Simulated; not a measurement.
# CoCN2S2, LDA +U: a self-consistent calculation at fixed positions

Program: an electronic-structure code (development build), plane waves with its own PAW datasets. The cell is a crystal's, with a point defect. It was generated, and needn't be a real material.

## Input

Lengths are in Å, energies in eV and positions fractional. Keys for the starting density, mixing and convergence are left out.

```yaml
crystal:
  lattice:
    - [-0.021058, 3.73219, -0.040758]
    - [5.336043, -1.896045, 0.026796]
    - [1.686874, 0.055369, -6.019704]
  atoms:
    - { symbol: Co, position: [0.998416, 0.00371, 0.999012] }
    - { symbol: C, position: [0.756418, 0.529623, 0.780912] }
    - { symbol: "N", position: [0.866518, 0.718227, 0.836938] }
    - { symbol: "N", position: [0.131371, 0.27133, 0.170086] }
    - { symbol: S, position: [0.616899, 0.232773, 0.728141] }
    - { symbol: S, position: [0.388708, 0.763639, 0.269483] }
kpoints:
  mp_grid: { grid: [5, 4, 3], shift: [0.5, 0.0, 0.5] }
magnetization:
  spin_polarized: true
scf:
  occupations: { method: fermi_dirac }
hamiltonian:
  pseudopotentials: { kind: paw }
  xc: lda
  hubbard:
    projectors: all-electron-ortho-atomic
    sites: [{ species: Co, l: d, u_eff: 4.85 }]
    double_counting: amf
basis:
  ecutwfc: 420
```

## Result

- Free energy: -7786.5936 eV per cell, -1297.7656 eV per atom (its zero depends on the PAW datasets)
- Energy extrapolated to zero smearing: -7786.5779 eV per cell
- Valence electrons: 43
- k-points at the start of the run: 31
- Spin: collinear
- Total spin moment of the cell: about 1.0 μB

Electrons near each atom are the smooth valence density's integral over a sphere (radii in Å: Co 1.39, C 1.06, N 1.02, S 1.32). The spheres may overlap, only waves up to 11 Å⁻¹ are summed, and the values aren't ionic charges. The spin moments are the program's own, from other spheres that don't overlap.

| Atom | Electrons | Spin moment, μB |
|---|---|---|
| Co 1 | 16.37 | -0.30 |
| C 2 | 4.81 | 0.00 |
| N 3 | 5.34 | -0.01 |
| N 4 | 4.19 | 1.48 |
| S 5 | 5.48 | 0.01 |
| S 6 | 4.87 | -0.45 |

Eigenvalues of the Hubbard occupation matrices (spin up; spin down):

- Co 1 3d: 0.25 0.33 0.98 0.99 0.99; 0.19 0.78 0.95 0.96 0.99

Long-wave Fourier components of the smooth valence density, as its integral over the cell times exp(-iG·r), in electrons:

| h k l | d, Å | Re | Im |
|---|---|---|---|
| 0 0 1 | 6.021 | 19.4 | 3.27 |
| 0 1 0 | 5.129 | 11.3 | 0.28 |
| 0 1 1 | 4.556 | 13.7 | -2.93 |
| 1 -1 0 | 3.526 | 13.6 | -2.18 |
| 1 0 0 | 3.488 | 13.6 | 2.89 |
| 0 1 -1 | 3.471 | 12.6 | 2.53 |
| 1 0 1 | 3.176 | 5.36 | 0.96 |
| 1 -1 -1 | 3.143 | 4.79 | -0.41 |
| 0 0 2 | 3.010 | 2.35 | 1.19 |
| 0 1 2 | 2.968 | 7.52 | -1.42 |
| 1 -1 1 | 2.951 | 24.5 | -0.01 |
| 1 0 -1 | 2.882 | 23.8 | 0.45 |
| 0 2 1 | 2.628 | 12.9 | 0.79 |
| 0 2 0 | 2.565 | 3.96 | -1.70 |

This state isn't known to be the ground state.
